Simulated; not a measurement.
# Zn2W2O8, PBE with spin-orbit coupling: a self-consistent calculation at fixed positions

Program: an electronic-structure code (development build), plane waves with its own PAW datasets. The cell is strained, with displaced atoms. It was generated, and needn't be a real material.

## Input

Lengths are in Å, energies in eV and positions fractional. Keys for the starting density, mixing and convergence are left out.

```yaml
crystal:
  lattice:
    - [4.70865006, 0.14841664, 0.16269702]
    - [0.18090421, 5.72682194, -0.11707931]
    - [0.11622655, -0.10255575, 4.93475865]
  atoms:
    - { symbol: Zn, position: [0.52373786, 0.68331893, 0.2395775] }
    - { symbol: Zn, position: [0.50799862, 0.31761913, 0.73734606] }
    - { symbol: W, position: [0.00696491, 0.17180518, 0.22392824] }
    - { symbol: W, position: [0.99004202, 0.83071403, 0.75638076] }
    - { symbol: O, position: [0.23042848, 0.36165514, 0.3681072] }
    - { symbol: O, position: [0.76452917, 0.36252496, 0.12271621] }
    - { symbol: O, position: [0.74012041, 0.63867743, 0.61526395] }
    - { symbol: O, position: [0.2256571, 0.60613572, 0.89650002] }
    - { symbol: O, position: [0.18726001, 0.9084066, 0.49331441] }
    - { symbol: O, position: [0.79105314, 0.89010348, 0.03498114] }
    - { symbol: O, position: [0.78242343, 0.12708927, 0.516817] }
    - { symbol: O, position: [0.16757917, 0.12479278, 0.98149704] }
kpoints:
  mp_grid: { grid: [4, 3, 4], shift: [0.5, 0.0, 0.0] }
magnetization:
  noncollinear: true
  spin_orbit: true
scf:
  occupations: { method: cold, width: 0.1273 }
hamiltonian:
  pseudopotentials: { kind: paw_fr }
  xc: pbe
basis:
  ecutwfc: 420
```

## Result

- Free energy: -31985.3357 eV per cell, -2665.4446 eV per atom (its zero depends on the PAW datasets)
- Energy extrapolated to zero smearing: -31985.3357 eV per cell
- Valence electrons: 100
- k-points at the start of the run: 24
- Spin: spinor wavefunctions, with every site's spin moment under 0.01 μB

Electrons near each atom are the smooth valence density's integral over a sphere (radii in Å: Zn 1.40, W 1.40, O 0.95). The spheres may overlap, only waves up to 11 Å⁻¹ are summed, and the values aren't ionic charges.

| Atom | Electrons |
|---|---|
| Zn 1 | 11.08 |
| Zn 2 | 11.26 |
| W 3 | 16.88 |
| W 4 | 15.03 |
| O 5 | 5.84 |
| O 6 | 5.98 |
| O 7 | 5.74 |
| O 8 | 5.73 |
| O 9 | 6.04 |
| O 10 | 6.11 |
| O 11 | 5.92 |
| O 12 | 6.71 |

Long-wave Fourier components of the smooth valence density, as its integral over the cell times exp(-iG·r), in electrons:

| h k l | d, Å | Re | Im |
|---|---|---|---|
| 0 1 0 | 5.714 | 3.56 | -2.29 |
| 0 0 1 | 4.924 | 2.10 | -1.03 |
| 1 0 0 | 4.696 | 9.33 | 3.18 |
| 0 1 -1 | 3.814 | 6.66 | 0.22 |
| 1 1 0 | 3.749 | 17.3 | -0.97 |
| 0 1 1 | 3.651 | -7.21 | 0.30 |
| 1 -1 0 | 3.518 | 21.5 | 1.49 |
| 1 0 1 | 3.505 | 3.63 | -1.08 |
| 1 0 -1 | 3.301 | 2.87 | 0.00 |
| 1 1 1 | 3.011 | -29.1 | 1.25 |
| 1 -1 1 | 2.966 | 29.4 | 3.17 |
| 1 1 -1 | 2.956 | 26.7 | -2.56 |
| 0 2 0 | 2.857 | -17.0 | -0.25 |
| 1 -1 -1 | 2.770 | -24.0 | 5.04 |

This state isn't known to be the ground state.
